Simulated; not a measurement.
# Pt4Sc9, r2SCAN: a self-consistent calculation at fixed positions

Program: an electronic-structure code (development build), plane waves with its own PAW datasets. The cell is a crystal's, with a point defect. It was generated, and needn't be a real material.

## Input

Lengths are in Å, energies in eV and positions fractional. Keys for the starting density, mixing and convergence are left out.

```yaml
crystal:
  lattice:
    - [0.142628, 6.013802, 0.10035]
    - [6.986989, -2.835834, -0.215537]
    - [0.955155, -0.092799, -6.810132]
  atoms:
    - { symbol: Pt, position: [0.392544, 0.217562, 0.923944] }
    - { symbol: Pt, position: [0.180041, 0.788558, 0.559744] }
    - { symbol: Pt, position: [0.603335, 0.780054, 0.080252] }
    - { symbol: Pt, position: [0.814632, 0.224943, 0.438278] }
    - { symbol: Sc, position: [0.789813, 0.435817, 0.679602] }
    - { symbol: Sc, position: [0.340381, 0.555658, 0.825268] }
    - { symbol: Sc, position: [0.196152, 0.537361, 0.324414] }
    - { symbol: Sc, position: [0.653778, 0.446479, 0.177846] }
    - { symbol: Sc, position: [0.56217, 0.989736, 0.756713] }
    - { symbol: Sc, position: [0.435401, 0.994852, 0.238886] }
    - { symbol: Sc, position: [0.198049, 0.180218, 0.582495] }
    - { symbol: Sc, position: [0.801495, 0.815945, 0.417035] }
    - { symbol: Sc, position: [0.987341, 0.181611, 0.086656] }
kpoints:
  mp_grid: { grid: [3, 3, 3], shift: [0.5, 0.5, 0.5] }
magnetization:
  spin_polarized: false
scf:
  occupations: { method: fermi_dirac, width: 0.0991 }
  lower_state_search: "off"
hamiltonian:
  pseudopotentials: { kind: paw }
  xc: r2scan
basis:
  ecutwfc: 500
```

## Result

- Free energy: -69421.5859 eV per cell, -5340.1220 eV per atom (its zero depends on the PAW datasets)
- Energy extrapolated to zero smearing: -69421.3570 eV per cell
- Valence electrons: 171
- k-points at the start of the run: 14
- Spin: not polarised

Electrons near each atom are the smooth valence density's integral over a sphere (radii in Å: Pt 1.40, Sc 1.40). The spheres may overlap, only waves up to 11 Å⁻¹ are summed, and the values aren't ionic charges.

| Atom | Electrons |
|---|---|
| Pt 1 | 17.29 |
| Pt 2 | 17.20 |
| Pt 3 | 17.24 |
| Pt 4 | 17.31 |
| Sc 5 | 9.58 |
| Sc 6 | 9.59 |
| Sc 7 | 9.55 |
| Sc 8 | 9.60 |
| Sc 9 | 9.71 |
| Sc 10 | 9.74 |
| Sc 11 | 9.58 |
| Sc 12 | 9.64 |
| Sc 13 | 9.50 |

Long-wave Fourier components of the smooth valence density, as its integral over the cell times exp(-iG·r), in electrons:

| h k l | d, Å | Re | Im |
|---|---|---|---|
| 0 1 0 | 6.960 | 7.66 | -9.41 |
| 0 0 1 | 6.783 | -8.74 | -5.52 |
| 1 0 0 | 5.623 | -18.4 | 0.51 |
| 1 -1 0 | 5.412 | -12.6 | 7.97 |
| 0 1 1 | 5.310 | 3.52 | -7.10 |
| 0 1 -1 | 4.504 | -8.17 | -4.91 |
| 1 -1 -1 | 4.441 | 11.8 | 9.45 |
| 1 0 1 | 4.401 | -17.2 | -4.20 |
| 1 0 -1 | 4.260 | -51.8 | 3.83 |
| 1 -1 1 | 4.047 | 38.5 | 5.72 |
| 1 1 0 | 3.769 | -3.03 | -8.17 |
| 1 -2 0 | 3.582 | 7.79 | 2.59 |
| 0 2 0 | 3.480 | -23.3 | -0.66 |
| 1 1 1 | 3.461 | -30.9 | -5.36 |

This state isn't known to be the ground state.
